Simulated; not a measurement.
# F6CrCs2, PBE: a self-consistent calculation at fixed positions

Program: an electronic-structure code (development build), plane waves with its own PAW datasets. The cell is a known structure type with other elements put in, at an estimated volume. It was generated, and needn't be a real material.

## Input

Lengths are in Å, energies in eV and positions fractional. Keys for the starting density, mixing and convergence are left out.

```yaml
crystal:
  lattice:
    - [0.0, 4.51992889, 4.51992889]
    - [4.51992889, 0.0, 4.51992889]
    - [4.51992889, 4.51992889, 0.0]
  symmetry: { detect: false, time_reversal: true }
  atoms:
    - { symbol: F, position: [0.79, 0.21, 0.21] }
    - { symbol: F, position: [0.21, 0.79, 0.21] }
    - { symbol: F, position: [0.21, 0.79, 0.79] }
    - { symbol: F, position: [0.79, 0.21, 0.79] }
    - { symbol: F, position: [0.21, 0.21, 0.79] }
    - { symbol: F, position: [0.79, 0.79, 0.21] }
    - { symbol: Cr, position: [0.0, 0.0, 0.0], spin: 3.0 }
    - { symbol: Cs, position: [0.25, 0.25, 0.25] }
    - { symbol: Cs, position: [0.75, 0.75, 0.75] }
kpoints:
  mp_grid: { grid: [4, 4, 4], shift: [0.0, 0.0, 0.0] }
magnetization:
  spin_polarized: true
  magnetic_field: 160.79
scf:
  occupations: { method: cold, width: 0.0352 }
  lower_state_search: standard
hamiltonian:
  pseudopotentials: { kind: paw }
  xc: pbe
basis:
  ecutwfc: 420
```

## Result

- Free energy: -19577.6220 eV per cell, -2175.2913 eV per atom (its zero depends on the PAW datasets)
- Energy extrapolated to zero smearing: -19577.6220 eV per cell
- Valence electrons: 74
- k-points at the start of the run: 36
- Spin: collinear
- Total spin moment of the cell: about 2.0 μB

Electrons near each atom are the smooth valence density's integral over a sphere (radii in Å: F 0.96, Cr 1.40, Cs 1.40). The spheres may overlap, only waves up to 11 Å⁻¹ are summed, and the values aren't ionic charges. The spin moments are the program's own, from other spheres that don't overlap.

| Atom | Electrons | Spin moment, μB |
|---|---|---|
| F 1 | 6.67 | 0.01 |
| F 2 | 6.67 | 0.01 |
| F 3 | 6.67 | 0.01 |
| F 4 | 6.67 | 0.01 |
| F 5 | 6.67 | 0.01 |
| F 6 | 6.67 | 0.01 |
| Cr 7 | 14.37 | 1.64 |
| Cs 8 | 6.70 | 0.00 |
| Cs 9 | 6.70 | 0.00 |

Long-wave Fourier components of the smooth valence density, as its integral over the cell times exp(-iG·r), in electrons:

| h k l | d, Å | Re | Im |
|---|---|---|---|
| 0 0 1 | 5.219 | 21.4 | 0.00 |
| 0 1 0 | 5.219 | 21.4 | 0.00 |
| 1 0 0 | 5.219 | 21.4 | 0.00 |
| 1 1 1 | 5.219 | 21.4 | 0.00 |
| 0 1 1 | 4.520 | 14.8 | 0.00 |
| 1 0 1 | 4.520 | 14.8 | 0.00 |
| 1 1 0 | 4.520 | 14.8 | 0.00 |
| 0 1 -1 | 3.196 | 7.68 | 0.00 |
| 1 0 -1 | 3.196 | 7.75 | 0.00 |
| 1 1 2 | 3.196 | 7.68 | 0.00 |
| 1 2 1 | 3.196 | 7.68 | 0.00 |
| 1 -1 0 | 3.196 | 7.75 | 0.00 |
| 2 1 1 | 3.196 | 7.75 | 0.00 |
| 0 1 2 | 2.726 | 6.58 | 0.00 |

This state isn't known to be the ground state.
